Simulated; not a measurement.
# Ti2O2Cl2, r2SCAN: a self-consistent calculation at fixed positions

Program: an electronic-structure code (development build), plane waves with its own PAW datasets. The cell is a known structure type with other elements put in, at an estimated volume. It was generated, and needn't be a real material.

## Input

Lengths are in Å, energies in eV and positions fractional. Keys for the starting density, mixing and convergence are left out.

```yaml
crystal:
  lattice:
    - [3.441862, 0.0, 0.0]
    - [0.0, 2.982947, 0.0]
    - [0.0, 0.0, 6.841389]
  atoms:
    - { symbol: Ti, position: [0.0, 0.5, 0.121] }
    - { symbol: Ti, position: [0.5, 0.0, 0.879] }
    - { symbol: O, position: [0.0, 0.0, 0.97] }
    - { symbol: O, position: [0.5, 0.5, 0.03] }
    - { symbol: Cl, position: [0.0, 0.0, 0.345] }
    - { symbol: Cl, position: [0.5, 0.5, 0.655] }
kpoints:
  mp_grid: { grid: [5, 6, 3], shift: [0.0, 0.0, 0.0] }
magnetization:
  spin_polarized: false
scf:
  occupations: { method: fermi_dirac }
  lower_state_search: "off"
hamiltonian:
  pseudopotentials: { kind: paw }
  xc: r2scan
basis:
  ecutwfc: 500
```

## Result

- Free energy: -8317.0212 eV per cell, -1386.1702 eV per atom (its zero depends on the PAW datasets)
- Energy extrapolated to zero smearing: -8316.9571 eV per cell
- Valence electrons: 50
- k-points at the start of the run: 24
- Spin: not polarised

Electrons near each atom are the smooth valence density's integral over a sphere (radii in Å: Ti 1.40, O 0.95, Cl 1.28). The spheres may overlap, only waves up to 11 Å⁻¹ are summed, and the values aren't ionic charges.

| Atom | Electrons |
|---|---|
| Ti 1 | 13.44 |
| Ti 2 | 13.44 |
| O 3 | 6.16 |
| O 4 | 6.16 |
| Cl 5 | 6.57 |
| Cl 6 | 6.57 |

Long-wave Fourier components of the smooth valence density, as its integral over the cell times exp(-iG·r), in electrons:

| h k l | d, Å | Re | Im |
|---|---|---|---|
| 0 0 1 | 6.841 | 19.7 | 0.00 |
| 0 0 2 | 3.421 | 6.62 | 0.00 |
| 1 0 1 | 3.075 | 0.00 | -14.7 |
| 1 0 -1 | 3.075 | 0.00 | 14.7 |
| 0 1 1 | 2.734 | 0.00 | 5.89 |
| 0 1 -1 | 2.734 | 0.00 | -5.89 |
| 1 0 2 | 2.426 | 0.00 | -4.89 |
| 1 0 -2 | 2.426 | 0.00 | 4.89 |
| 0 0 3 | 2.280 | 2.97 | 0.00 |
| 1 1 0 | 2.254 | 0.02 | 0.00 |
| 1 -1 0 | 2.254 | 0.02 | 0.00 |
| 0 1 2 | 2.248 | 0.00 | 17.6 |
| 0 1 -2 | 2.248 | 0.00 | -17.6 |
| 1 1 1 | 2.141 | -2.98 | 0.00 |

This state isn't known to be the ground state.
